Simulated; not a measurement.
# S7RbSeBe5, RPBE: a self-consistent calculation at fixed positions

Program: an electronic-structure code (development build), plane waves with its own PAW datasets. The cell is a crystal's, with a point defect. It was generated, and needn't be a real material.

## Input

Lengths are in Å, energies in eV and positions fractional. Keys for the starting density, mixing and convergence are left out.

```yaml
crystal:
  lattice:
    - [-0.024999, 3.402565, 0.020469]
    - [8.875732, -1.765862, -0.028061]
    - [2.205191, -0.065571, -8.591636]
  atoms:
    - { symbol: S, position: [0.119701, 0.456506, 0.832828] }
    - { symbol: S, position: [0.714495, 0.493422, 0.149049] }
    - { symbol: Rb, position: [0.500134, 0.01411, 0.507781] }
    - { symbol: S, position: [0.174383, 0.350323, 0.523439] }
    - { symbol: S, position: [0.812171, 0.669089, 0.483917] }
    - { symbol: Se, position: [0.117139, 0.172772, 0.196036] }
    - { symbol: S, position: [0.915689, 0.838364, 0.805446] }
    - { symbol: S, position: [0.547294, 0.147557, 0.822284] }
    - { symbol: S, position: [0.399525, 0.838164, 0.162315] }
    - { symbol: Be, position: [0.279896, 0.621467, 0.311826] }
    - { symbol: Be, position: [0.615565, 0.372668, 0.669077] }
    - { symbol: Be, position: [0.326695, 0.676574, 0.983122] }
    - { symbol: Be, position: [0.73297, 0.3365, 0.017474] }
    - { symbol: Be, position: [0.003738, 0.001931, 0.015489] }
kpoints:
  mp_grid: { grid: [5, 2, 2], shift: [0.0, 0.5, 0.5] }
magnetization:
  spin_polarized: false
scf:
  occupations: { method: fermi_dirac, width: 0.0251 }
  lower_state_search: "off"
hamiltonian:
  pseudopotentials: { kind: paw }
  xc: rpbe
basis:
  ecutwfc: 420
```

## Result

- Free energy: -15558.2037 eV per cell, -1111.3003 eV per atom (its zero depends on the PAW datasets)
- Energy extrapolated to zero smearing: -15558.1916 eV per cell
- Valence electrons: 77
- k-points at the start of the run: 10
- Spin: not polarised

Electrons near each atom are the smooth valence density's integral over a sphere (radii in Å: S 1.32, Rb 1.40, Se 1.40, Be 1.31). The spheres may overlap, only waves up to 11 Å⁻¹ are summed, and the values aren't ionic charges.

| Atom | Electrons |
|---|---|
| S 1 | 5.25 |
| S 2 | 5.26 |
| Rb 3 | 7.51 |
| S 4 | 5.26 |
| S 5 | 5.08 |
| Se 6 | 14.89 |
| S 7 | 5.08 |
| S 8 | 5.19 |
| S 9 | 5.32 |
| Be 10 | 1.72 |
| Be 11 | 2.15 |
| Be 12 | 1.39 |
| Be 13 | 2.04 |
| Be 14 | 1.49 |

Long-wave Fourier components of the smooth valence density, as its integral over the cell times exp(-iG·r), in electrons:

| h k l | d, Å | Re | Im |
|---|---|---|---|
| 0 0 1 | 8.587 | 2.81 | -8.18 |
| 0 1 0 | 8.580 | 5.13 | -10.5 |
| 0 1 1 | 7.010 | -5.68 | -6.20 |
| 0 1 -1 | 5.428 | 5.01 | 0.79 |
| 0 1 2 | 4.294 | -9.40 | 4.76 |
| 0 0 2 | 4.293 | -5.48 | -7.76 |
| 0 2 1 | 4.291 | -13.9 | 5.41 |
| 0 2 0 | 4.290 | -2.36 | -5.42 |
| 0 2 2 | 3.505 | 5.94 | 7.21 |
| 0 1 -2 | 3.504 | 2.55 | 8.83 |
| 0 2 -1 | 3.503 | 7.04 | -5.89 |
| 1 -1 0 | 3.344 | 5.26 | 1.34 |
| 1 0 0 | 3.330 | 4.98 | -6.19 |
| 1 -1 -1 | 3.182 | -0.38 | 9.55 |

This state isn't known to be the ground state.
